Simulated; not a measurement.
# B6N12Na2Sr8, r2SCAN: a self-consistent calculation at fixed positions

Program: an electronic-structure code (development build), plane waves with its own PAW datasets. The cell is disordered. It was generated, and needn't be a real material.

## Input

Lengths are in Å, energies in eV and positions fractional. Keys for the starting density, mixing and convergence are left out.

```yaml
crystal:
  lattice:
    - [7.190998, -1.575987, 1.154948]
    - [-0.68517, 7.680836, 0.835329]
    - [-0.853112, 0.338697, 8.222233]
  atoms:
    - { symbol: B, position: [0.053747, 0.992193, 0.778133] }
    - { symbol: B, position: [0.208256, 0.72564, 0.924857] }
    - { symbol: B, position: [0.240061, 0.983046, 0.937117] }
    - { symbol: B, position: [0.731425, 0.269122, 0.272113] }
    - { symbol: B, position: [0.065109, 0.024628, 0.098349] }
    - { symbol: B, position: [0.729291, 0.30482, 0.538252] }
    - { symbol: "N", position: [0.978701, 0.424268, 0.449687] }
    - { symbol: "N", position: [0.84102, 0.598398, 0.451044] }
    - { symbol: "N", position: [0.722661, 0.267458, 0.979076] }
    - { symbol: "N", position: [0.90163, 0.307627, 0.808775] }
    - { symbol: "N", position: [0.592302, 0.453024, 0.615323] }
    - { symbol: "N", position: [0.429405, 0.699355, 0.825256] }
    - { symbol: "N", position: [0.799269, 0.657241, 0.237939] }
    - { symbol: "N", position: [0.149792, 0.32564, 0.544213] }
    - { symbol: "N", position: [0.922105, 0.484214, 0.239035] }
    - { symbol: "N", position: [0.153454, 0.34236, 0.323818] }
    - { symbol: "N", position: [0.640287, 0.075506, 0.449287] }
    - { symbol: "N", position: [0.955067, 0.11472, 0.921911] }
    - { symbol: Na, position: [0.386429, 0.162648, 0.566642] }
    - { symbol: Na, position: [0.12717, 0.764244, 0.271468] }
    - { symbol: Sr, position: [0.669546, 0.007901, 0.767528] }
    - { symbol: Sr, position: [0.439476, 0.739198, 0.511767] }
    - { symbol: Sr, position: [0.395141, 0.163832, 0.171338] }
    - { symbol: Sr, position: [0.981155, 0.017381, 0.467739] }
    - { symbol: Sr, position: [0.411789, 0.585881, 0.133346] }
    - { symbol: Sr, position: [0.714906, 0.959482, 0.168605] }
    - { symbol: Sr, position: [0.257963, 0.367101, 0.829089] }
    - { symbol: Sr, position: [0.914941, 0.644117, 0.751147] }
kpoints:
  mp_grid: { grid: [3, 3, 3], shift: [0.0, 0.0, 0.5] }
magnetization:
  spin_polarized: false
scf:
  occupations: { method: fermi_dirac, width: 0.0227 }
  lower_state_search: "off"
hamiltonian:
  pseudopotentials: { kind: paw }
  xc: r2scan
basis:
  ecutwfc: 500
```

## Result

- Free energy: -36946.9559 eV per cell, -1319.5341 eV per atom (its zero depends on the PAW datasets)
- Energy extrapolated to zero smearing: -36946.9466 eV per cell
- Valence electrons: 176
- k-points at the start of the run: 14
- Spin: not polarised

Electrons near each atom are the smooth valence density's integral over a sphere (radii in Å: B 1.15, N 1.02, Na 1.40, Sr 1.40). The spheres may overlap, only waves up to 11 Å⁻¹ are summed, and the values aren't ionic charges.

| Atom | Electrons |
|---|---|
| B 1 | 2.57 |
| B 2 | 2.46 |
| B 3 | 2.66 |
| B 4 | 2.47 |
| B 5 | 2.61 |
| B 6 | 2.43 |
| N 7 | 4.57 |
| N 8 | 4.48 |
| N 9 | 4.46 |
| N 10 | 4.55 |
| N 11 | 4.50 |
| N 12 | 4.72 |
| N 13 | 4.54 |
| N 14 | 4.59 |
| N 15 | 4.51 |
| N 16 | 4.57 |
| N 17 | 4.73 |
| N 18 | 4.75 |
| Na 19 | 8.48 |
| Na 20 | 8.55 |
| Sr 21 | 8.21 |
| Sr 22 | 8.09 |
| Sr 23 | 8.24 |
| Sr 24 | 8.21 |
| Sr 25 | 8.16 |
| Sr 26 | 8.27 |
| Sr 27 | 8.16 |
| Sr 28 | 8.10 |

Long-wave Fourier components of the smooth valence density, as its integral over the cell times exp(-iG·r), in electrons:

| h k l | d, Å | Re | Im |
|---|---|---|---|
| 0 0 1 | 8.135 | -12.2 | -3.40 |
| 0 1 0 | 7.334 | 1.73 | -9.96 |
| 1 0 0 | 7.126 | 6.83 | 2.67 |
| 1 -1 0 | 6.061 | -4.52 | 7.96 |
| 0 1 1 | 5.999 | 12.6 | 2.13 |
| 1 0 1 | 5.630 | -3.28 | -6.02 |
| 1 0 -1 | 5.126 | -1.69 | 1.67 |
| 0 1 -1 | 5.024 | -4.17 | 2.38 |
| 1 -1 -1 | 5.021 | 8.92 | 3.57 |
| 1 -1 1 | 4.714 | -7.84 | 10.8 |
| 1 1 0 | 4.502 | -5.84 | 5.51 |
| 1 1 1 | 4.253 | 19.3 | 6.76 |
| 0 0 2 | 4.067 | -8.53 | 2.68 |
| 0 1 2 | 3.857 | 7.66 | -16.8 |

This state isn't known to be the ground state.
